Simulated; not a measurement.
# Tl12Tb, r2SCAN: a self-consistent calculation at fixed positions

Program: an electronic-structure code (development build), plane waves with its own PAW datasets. The system is an isolated atom, molecule or cluster in a periodic box.

## Input

Lengths are in Å, energies in eV and positions fractional. Keys for the starting density, mixing and convergence are left out.

```yaml
crystal:
  lattice:
    - [16.434765, 0.0, 0.0]
    - [0.0, 16.475322, 0.0]
    - [0.0, 0.0, 14.742101]
  atoms:
    - { symbol: Tl, position: [0.601649689, 0.594824742, 0.355321545] }
    - { symbol: Tl, position: [0.406855431, 0.600124036, 0.347819342] }
    - { symbol: Tl, position: [0.598594788, 0.402402654, 0.347103857] }
    - { symbol: Tl, position: [0.406173298, 0.406790087, 0.342317568] }
    - { symbol: Tl, position: [0.502747226, 0.6936946, 0.502112305] }
    - { symbol: Tl, position: [0.692938708, 0.497458236, 0.506996741] }
    - { symbol: Tl, position: [0.593493505, 0.593226155, 0.657682432] }
    - { symbol: Tl, position: [0.307061292, 0.500948472, 0.495038854] }
    - { symbol: Tl, position: [0.400075776, 0.596665253, 0.653809698] }
    - { symbol: Tl, position: [0.496640785, 0.3063054, 0.496597633] }
    - { symbol: Tl, position: [0.58972094, 0.401797064, 0.656095816] }
    - { symbol: Tl, position: [0.396335135, 0.401380833, 0.650641291] }
    - { symbol: Tb, position: [0.497917773, 0.499943069, 0.502191959], spin: 6 }
kpoints:
  mp_grid: { grid: [1, 1, 1], shift: [0.0, 0.0, 0.0] }
magnetization:
  spin_polarized: true
scf:
  occupations: { method: gaussian, width: 0.0405 }
hamiltonian:
  pseudopotentials: { kind: paw }
  xc: r2scan
basis:
  ecutwfc: 500
```

## Result

- Free energy: -147450.9948 eV per cell, -11342.3842 eV per atom (its zero depends on the PAW datasets)
- Energy extrapolated to zero smearing: -147450.9948 eV per cell
- Valence electrons: 175
- k-points at the start of the run: 1
- Spin: collinear
- Total spin moment of the cell: about 17.0 μB

Electrons near each atom are the smooth valence density's integral over a sphere (radii in Å: Tl 1.40, Tb 1.40). The spheres may overlap, only waves up to 11 Å⁻¹ are summed, and the values aren't ionic charges. The spin moments are the program's own, from other spheres that don't overlap.

| Atom | Electrons | Spin moment, μB |
|---|---|---|
| Tl 1 | 11.29 | 0.29 |
| Tl 2 | 11.28 | 0.30 |
| Tl 3 | 11.27 | 0.29 |
| Tl 4 | 11.28 | 0.30 |
| Tl 5 | 11.27 | 0.29 |
| Tl 6 | 11.27 | 0.29 |
| Tl 7 | 11.28 | 0.29 |
| Tl 8 | 11.28 | 0.30 |
| Tl 9 | 11.27 | 0.30 |
| Tl 10 | 11.27 | 0.30 |
| Tl 11 | 11.28 | 0.30 |
| Tl 12 | 11.27 | 0.30 |
| Tb 13 | 16.86 | 6.90 |

Long-wave Fourier components of the smooth valence density, as its integral over the cell times exp(-iG·r), in electrons:

| h k l | d, Å | Re | Im |
|---|---|---|---|
| 0 1 0 | 16.475 | -136 | -0.31 |
| 1 0 0 | 16.435 | -136 | -0.75 |
| 0 0 1 | 14.742 | -126 | 0.81 |
| 1 1 0 | 11.635 | 102 | 0.74 |
| 1 -1 0 | 11.635 | 102 | 0.26 |
| 0 1 1 | 10.986 | 97.0 | -0.82 |
| 0 1 -1 | 10.986 | 97.5 | 0.65 |
| 1 0 1 | 10.974 | 97.6 | -0.17 |
| 1 0 -1 | 10.974 | 97.0 | 1.03 |
| 1 1 1 | 9.133 | -70.8 | 0.05 |
| 1 1 -1 | 9.133 | -71.3 | -0.45 |
| 1 -1 1 | 9.133 | -71.9 | 0.49 |
| 1 -1 -1 | 9.133 | -71.2 | -1.27 |
| 0 2 0 | 8.238 | 56.1 | 0.40 |

This state isn't known to be the ground state.
